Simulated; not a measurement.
# Se4SnCdCu2, r2SCAN0: a self-consistent calculation at fixed positions

Program: an electronic-structure code (development build), plane waves with its own PAW datasets. The cell is strained, with displaced atoms. It was generated, and needn't be a real material.

## Input

Lengths are in Å, energies in eV and positions fractional. Keys for the starting density, mixing and convergence are left out.

```yaml
crystal:
  lattice:
    - [-0.008598, 6.026149, -0.005676]
    - [5.980529, -0.008598, 0.029103]
    - [2.95752, 3.014323, -5.818134]
  atoms:
    - { symbol: Se, position: [0.375355, 0.37456, 0.730839] }
    - { symbol: Se, position: [0.629333, 0.09881, 0.277981] }
    - { symbol: Se, position: [0.942965, 0.895408, 0.705268] }
    - { symbol: Se, position: [0.160574, 0.592606, 0.204223] }
    - { symbol: Sn, position: [0.525415, 0.529743, 0.998682] }
    - { symbol: Cd, position: [0.993906, 0.975302, 0.015945] }
    - { symbol: Cu, position: [0.719968, 0.235781, 0.549761] }
    - { symbol: Cu, position: [0.250545, 0.724773, 0.460895] }
kpoints:
  mp_grid: { grid: [2, 2, 2], shift: [0, 0, 0] }
magnetization:
  spin_polarized: false
scf:
  occupations: { method: fermi_dirac }
hamiltonian:
  pseudopotentials: { kind: paw }
  xc: r2scan0
basis:
  ecutwfc: 500
```

## Result

The hybrid ran on the mesh above. Its free energy and density were then corrected to a 4×4×3 mesh, by adding the change that an r2SCAN run showed between the two meshes.

- Free energy: -49476.3957 eV per cell, -6184.5495 eV per atom (its zero depends on the PAW datasets)
- Valence electrons: 136
- k-points at the start of the run: 8
- Spin: not polarised

Electrons near each atom are the smooth valence density's integral over a sphere (radii in Å: Se 1.40, Sn 1.40, Cd 1.40, Cu 1.40). The spheres may overlap, only waves up to 11 Å⁻¹ are summed, and the values aren't ionic charges.

| Atom | Electrons |
|---|---|
| Se 1 | 15.08 |
| Se 2 | 15.01 |
| Se 3 | 15.05 |
| Se 4 | 15.37 |
| Sn 5 | 12.25 |
| Cd 6 | 18.77 |
| Cu 7 | 18.43 |
| Cu 8 | 18.38 |

Long-wave Fourier components of the smooth valence density, as its integral over the cell times exp(-iG·r), in electrons:

| h k l | d, Å | Re | Im |
|---|---|---|---|
| 0 0 1 | 5.830 | -8.64 | -0.32 |
| 1 0 1 | 5.357 | 4.93 | -0.02 |
| 1 0 0 | 5.349 | 3.78 | -4.53 |
| 0 1 0 | 5.342 | 5.70 | 2.71 |
| 0 1 1 | 5.300 | 10.6 | 7.09 |
| 1 -1 0 | 4.251 | -5.89 | 3.44 |
| 1 1 1 | 4.239 | -6.13 | -2.87 |
| 1 -1 1 | 3.448 | 58.5 | 41.6 |
| 1 1 0 | 3.438 | 57.8 | 51.9 |
| 1 -1 -1 | 3.421 | 35.8 | -42.2 |
| 1 1 2 | 3.419 | 56.4 | -43.7 |
| 0 1 -1 | 3.273 | -8.62 | 5.40 |
| 1 0 2 | 3.269 | 12.2 | -5.72 |
| 1 0 -1 | 3.263 | 14.8 | -3.75 |

This state isn't known to be the ground state.
